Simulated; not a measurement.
# Mg2V2O6, BLYP +U: a self-consistent calculation at fixed positions

Program: an electronic-structure code (development build), plane waves with its own PAW datasets. The cell is a known structure type with other elements put in, at an estimated volume. It was generated, and needn't be a real material.

## Input

Lengths are in Å, energies in eV and positions fractional. Keys for the starting density, mixing and convergence are left out.

```yaml
crystal:
  lattice:
    - [2.524446, 4.372468, 0.0]
    - [-2.524446, 4.372468, 0.0]
    - [-2.524446, 1.457486, 4.627314]
  atoms:
    - { symbol: Mg, position: [0.35986, 0.28028, 0.07958] }
    - { symbol: Mg, position: [0.64014, 0.71972, 0.92042] }
    - { symbol: V, position: [0.1459, 0.7082, 0.4377] }
    - { symbol: V, position: [0.8541, 0.2918, 0.5623] }
    - { symbol: O, position: [0.5649, 0.21076, 0.73725] }
    - { symbol: O, position: [0.22434, 0.82765, 0.73725] }
    - { symbol: O, position: [0.94801, 0.48709, 0.73725] }
    - { symbol: O, position: [0.4351, 0.78924, 0.26275] }
    - { symbol: O, position: [0.77566, 0.17235, 0.26275] }
    - { symbol: O, position: [0.05199, 0.51291, 0.26275] }
kpoints:
  mp_grid: { grid: [4, 5, 4], shift: [0.0, 0.0, 0.0] }
magnetization:
  spin_polarized: true
scf:
  occupations: { method: fermi_dirac }
hamiltonian:
  pseudopotentials: { kind: paw }
  xc: blyp
  hubbard:
    projectors: all-electron-ortho-atomic
    sites: [{ species: V, l: d, u_eff: 5.87 }, { species: O, l: p, u_eff: 0.0 }]
    v: [{ species: [V, O], l: [d, p], v: 0.51, r_cut: 2.229 }]
basis:
  ecutwfc: 420
```

## Result

- Free energy: -13110.7420 eV per cell, -1311.0742 eV per atom (its zero depends on the PAW datasets)
- Energy extrapolated to zero smearing: -13110.7420 eV per cell
- Valence electrons: 82
- k-points at the start of the run: 42
- Spin: collinear
- Total spin moment of the cell: about -2.0 μB

Electrons near each atom are the smooth valence density's integral over a sphere (radii in Å: Mg 1.40, V 1.40, O 0.95). The spheres may overlap, only waves up to 11 Å⁻¹ are summed, and the values aren't ionic charges. The spin moments are the program's own, from other spheres that don't overlap.

| Atom | Electrons | Spin moment, μB |
|---|---|---|
| Mg 1 | 9.60 | 0.00 |
| Mg 2 | 9.60 | 0.00 |
| V 3 | 13.16 | -0.80 |
| V 4 | 13.16 | -0.80 |
| O 5 | 5.80 | 0.01 |
| O 6 | 5.80 | 0.01 |
| O 7 | 5.80 | 0.01 |
| O 8 | 5.80 | 0.01 |
| O 9 | 5.80 | 0.01 |
| O 10 | 5.80 | 0.01 |

Long-wave Fourier components of the smooth valence density, as the integral over the cell of the density times exp(-iG·r), in electrons:

| h k l | d, Å | Re | Im |
|---|---|---|---|
| 0 0 1 | 4.627 | -6.92 | 0.00 |
| 0 1 1 | 4.170 | 3.72 | 0.00 |
| 1 0 0 | 4.170 | 3.73 | 0.00 |
| 1 1 0 | 4.170 | 3.72 | 0.00 |
| 0 1 0 | 3.700 | -10.5 | 0.00 |
| 1 0 -1 | 3.700 | -10.5 | 0.00 |
| 1 1 1 | 3.700 | -10.5 | 0.00 |
| 0 1 2 | 2.718 | -23.5 | 0.00 |
| 1 0 1 | 2.718 | -23.5 | 0.00 |
| 1 1 -1 | 2.718 | -23.5 | 0.00 |
| 1 2 1 | 2.524 | 15.9 | 0.00 |
| 1 -1 -1 | 2.524 | 15.9 | 0.00 |
| 2 1 0 | 2.524 | 15.9 | 0.00 |
| 0 1 -1 | 2.344 | 1.09 | 0.00 |

This state isn't known to be the ground state.
